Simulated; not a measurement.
# Ca3Al7Ag2, a composed functional: a self-consistent calculation at fixed positions

Program: an electronic-structure code (development build), plane waves with its own PAW datasets. The cell is strained, with displaced atoms. It was generated, and needn't be a real material.

## Input

Lengths are in Å, energies in eV and positions fractional. Keys for the starting density, mixing and convergence are left out.

```yaml
crystal:
  lattice:
    - [2.653037, 4.70527, 0.092906]
    - [-2.739785, 4.755354, 0.052029]
    - [0.093932, -3.020446, 8.877595]
  atoms:
    - { symbol: Ca, position: [0.146674, 0.133136, 0.432921] }
    - { symbol: Ca, position: [0.845065, 0.870915, 0.572423] }
    - { symbol: Al, position: [0.581176, 0.580752, 0.245438] }
    - { symbol: Al, position: [0.081128, 0.604316, 0.258332] }
    - { symbol: Al, position: [0.583718, 0.098775, 0.255775] }
    - { symbol: Al, position: [0.895606, 0.439588, 0.740022] }
    - { symbol: Al, position: [0.40676, 0.433483, 0.755278] }
    - { symbol: Al, position: [0.414941, 0.911073, 0.738925] }
    - { symbol: Al, position: [0.524926, 0.498928, 0.494026] }
    - { symbol: Ca, position: [0.010404, 0.006167, 0.00884] }
    - { symbol: Ag, position: [0.335539, 0.316429, 0.007059] }
    - { symbol: Ag, position: [0.66001, 0.659218, 0.988023] }
kpoints:
  mp_grid: { grid: [4, 4, 2], shift: [0.0, 0.5, 0.0] }
magnetization:
  spin_polarized: false
scf:
  occupations: { method: cold, width: 0.014 }
  lower_state_search: "off"
hamiltonian:
  pseudopotentials: { kind: paw }
  xc: { exchange: pbe, correlation: pbe }
basis:
  ecutwfc: 420
```

## Result

- Free energy: -24397.1944 eV per cell, -2033.0995 eV per atom (its zero depends on the PAW datasets)
- Energy extrapolated to zero smearing: -24397.1944 eV per cell
- Valence electrons: 89
- k-points at the start of the run: 16
- Spin: not polarised

Electrons near each atom are the smooth valence density's integral over a sphere (radii in Å: Ca 1.40, Al 1.40, Ag 1.40). The spheres may overlap, only waves up to 11 Å⁻¹ are summed, and the values aren't ionic charges.

| Atom | Electrons |
|---|---|
| Ca 1 | 8.62 |
| Ca 2 | 8.62 |
| Al 3 | 2.22 |
| Al 4 | 2.20 |
| Al 5 | 2.23 |
| Al 6 | 2.25 |
| Al 7 | 2.19 |
| Al 8 | 2.22 |
| Al 9 | 2.29 |
| Ca 10 | 8.46 |
| Ag 11 | 18.21 |
| Ag 12 | 18.23 |

Long-wave Fourier components of the smooth valence density, as its integral over the cell times exp(-iG·r), in electrons:

| h k l | d, Å | Re | Im |
|---|---|---|---|
| 0 0 1 | 8.922 | 25.6 | 0.23 |
| 0 1 0 | 4.652 | -1.71 | -1.15 |
| 1 1 -1 | 4.632 | -5.24 | -0.78 |
| 1 0 0 | 4.600 | -4.59 | -0.16 |
| 1 1 0 | 4.501 | -10.8 | -2.35 |
| 0 0 2 | 4.461 | 40.4 | -0.18 |
| 0 1 -1 | 4.450 | -9.90 | -0.56 |
| 1 0 -1 | 4.352 | -10.0 | -0.40 |
| 1 0 1 | 3.868 | -19.9 | -1.63 |
| 0 1 1 | 3.861 | -19.3 | -1.84 |
| 1 1 -2 | 3.807 | -20.2 | -2.00 |
| 1 1 1 | 3.599 | -8.38 | -2.37 |
| 0 1 -2 | 3.538 | -4.85 | -0.22 |
| 1 0 -2 | 3.461 | -7.94 | 0.43 |

This state isn't known to be the ground state.
